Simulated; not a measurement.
# Pu2O4, LDA +U: a self-consistent calculation at fixed positions

Program: an electronic-structure code (development build), plane waves with its own PAW datasets. The cell is a known structure type with other elements put in, at an estimated volume. It was generated, and needn't be a real material.

## Input

Lengths are in Å, energies in eV and positions fractional. Keys for the starting density, mixing and convergence are left out.

```yaml
crystal:
  lattice:
    - [2.74543687, 2.74543687, 0.0]
    - [-2.74543687, 2.74543687, 0.0]
    - [0.0, 0.0, 5.49087374]
  atoms:
    - { symbol: Pu, position: [0.0, 0.0, 0.0], spin: 4.0 }
    - { symbol: Pu, position: [0.5, 0.5, 0.5], spin: 4.0 }
    - { symbol: O, position: [0.5, 0.0, 0.25] }
    - { symbol: O, position: [0.0, 0.5, 0.75] }
    - { symbol: O, position: [0.5, 0.0, 0.75] }
    - { symbol: O, position: [0.0, 0.5, 0.25] }
kpoints:
  mp_grid: { grid: [5, 5, 4], shift: [0.0, 0.0, 0.5] }
magnetization:
  spin_polarized: true
scf:
  occupations: { method: fermi_dirac, width: 0.0165 }
hamiltonian:
  pseudopotentials: { kind: paw }
  xc: lda
  hubbard:
    projectors: all-electron-ortho-atomic
    sites: [{ species: Pu, l: f, u_eff: 3.58 }]
basis:
  ecutwfc: 420
```

## Result

- Free energy: -31581.2955 eV per cell, -5263.5493 eV per atom (its zero depends on the PAW datasets)
- Energy extrapolated to zero smearing: -31581.2955 eV per cell
- Valence electrons: 56
- k-points at the start of the run: 50 (the crystal's symmetry wasn't imposed)
- Spin: collinear
- Total spin moment of the cell: about 8.0 μB

Electrons near each atom are the smooth valence density's integral over a sphere (radii in Å: Pu 1.40, O 0.95). The spheres may overlap, only waves up to 11 Å⁻¹ are summed, and the values aren't ionic charges. The spin moments are the program's own, from other spheres that don't overlap.

| Atom | Electrons | Spin moment, μB |
|---|---|---|
| Pu 1 | 13.13 | 3.75 |
| Pu 2 | 13.13 | 3.75 |
| O 3 | 5.67 | -0.08 |
| O 4 | 5.67 | -0.08 |
| O 5 | 5.67 | -0.08 |
| O 6 | 5.67 | -0.08 |

Long-wave Fourier components of the smooth valence density, as the integral over the cell of the density times exp(-iG·r), in electrons:

| h k l | d, Å | Re | Im |
|---|---|---|---|
| 0 1 1 | 3.170 | 15.7 | 0.00 |
| 0 1 -1 | 3.170 | 15.7 | 0.00 |
| 1 0 1 | 3.170 | 15.7 | 0.00 |
| 1 0 -1 | 3.170 | 15.7 | 0.00 |
| 0 0 2 | 2.745 | -4.06 | 0.00 |
| 1 1 0 | 2.745 | -4.08 | 0.00 |
| 1 -1 0 | 2.745 | -4.08 | 0.00 |
| 0 2 0 | 1.941 | 17.8 | 0.00 |
| 1 1 2 | 1.941 | 17.8 | 0.00 |
| 1 1 -2 | 1.941 | 17.8 | 0.00 |
| 1 -1 2 | 1.941 | 17.8 | 0.00 |
| 1 -1 -2 | 1.941 | 17.8 | 0.00 |
| 2 0 0 | 1.941 | 17.8 | 0.00 |
| 1 2 0 | 1.736 | -0.06 | 0.00 |

This state isn't known to be the ground state. An open f shell has many self-consistent states, and a run often ends in a higher one.
